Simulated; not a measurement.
# AgLu, a composed functional: a self-consistent calculation at fixed positions

Program: an electronic-structure code (development build), plane waves with its own PAW datasets. The cell is a known structure type with other elements put in, at an estimated volume. It was generated, and needn't be a real material.

## Input

Lengths are in Å, energies in eV and positions fractional. Keys for the starting density, mixing and convergence are left out.

```yaml
crystal:
  lattice:
    - [3.597182, 0.0, 0.0]
    - [0.0, 3.597182, 0.0]
    - [0.0, 0.0, 3.597182]
  atoms:
    - { symbol: Ag, position: [0.0, 0.0, 0.0] }
    - { symbol: Lu, position: [0.5, 0.5, 0.5] }
kpoints:
  mp_grid: { grid: [5, 5, 5], shift: [0.0, 0.0, 0.0] }
magnetization:
  spin_polarized: false
scf:
  occupations: { method: methfessel_paxton, width: 0.0299 }
  lower_state_search: "off"
hamiltonian:
  pseudopotentials: { kind: paw }
  xc: { exchange: r2scan, correlation: pbe }
basis:
  ecutwfc: 500
```

## Result

- Free energy: -22345.4869 eV per cell, -11172.7435 eV per atom (its zero depends on the PAW datasets)
- Energy extrapolated to zero smearing: -22345.4867 eV per cell
- Valence electrons: 44
- k-points at the start of the run: 10
- Spin: not polarised

Electrons near each atom are the smooth valence density's integral over a sphere (radii in Å: Ag 1.40, Lu 1.40). The spheres may overlap, only waves up to 11 Å⁻¹ are summed, and the values aren't ionic charges.

| Atom | Electrons |
|---|---|
| Ag 1 | 18.16 |
| Lu 2 | 22.72 |

Long-wave Fourier components of the smooth valence density, as its integral over the cell times exp(-iG·r), in electrons:

| h k l | d, Å | Re | Im |
|---|---|---|---|
| 0 0 1 | 3.597 | -4.58 | 0.00 |
| 0 1 0 | 3.597 | -4.58 | 0.00 |
| 1 0 0 | 3.597 | -4.58 | 0.00 |
| 0 1 1 | 2.544 | 26.4 | 0.00 |
| 0 1 -1 | 2.544 | 26.4 | 0.00 |
| 1 0 1 | 2.544 | 26.4 | 0.00 |
| 1 0 -1 | 2.544 | 26.4 | 0.00 |
| 1 1 0 | 2.544 | 26.4 | 0.00 |
| 1 -1 0 | 2.544 | 26.4 | 0.00 |
| 1 1 1 | 2.077 | -4.45 | 0.00 |
| 1 1 -1 | 2.077 | -4.45 | 0.00 |
| 1 -1 1 | 2.077 | -4.45 | 0.00 |
| 1 -1 -1 | 2.077 | -4.45 | 0.00 |
| 0 0 2 | 1.799 | 18.3 | 0.00 |

This state isn't known to be the ground state.
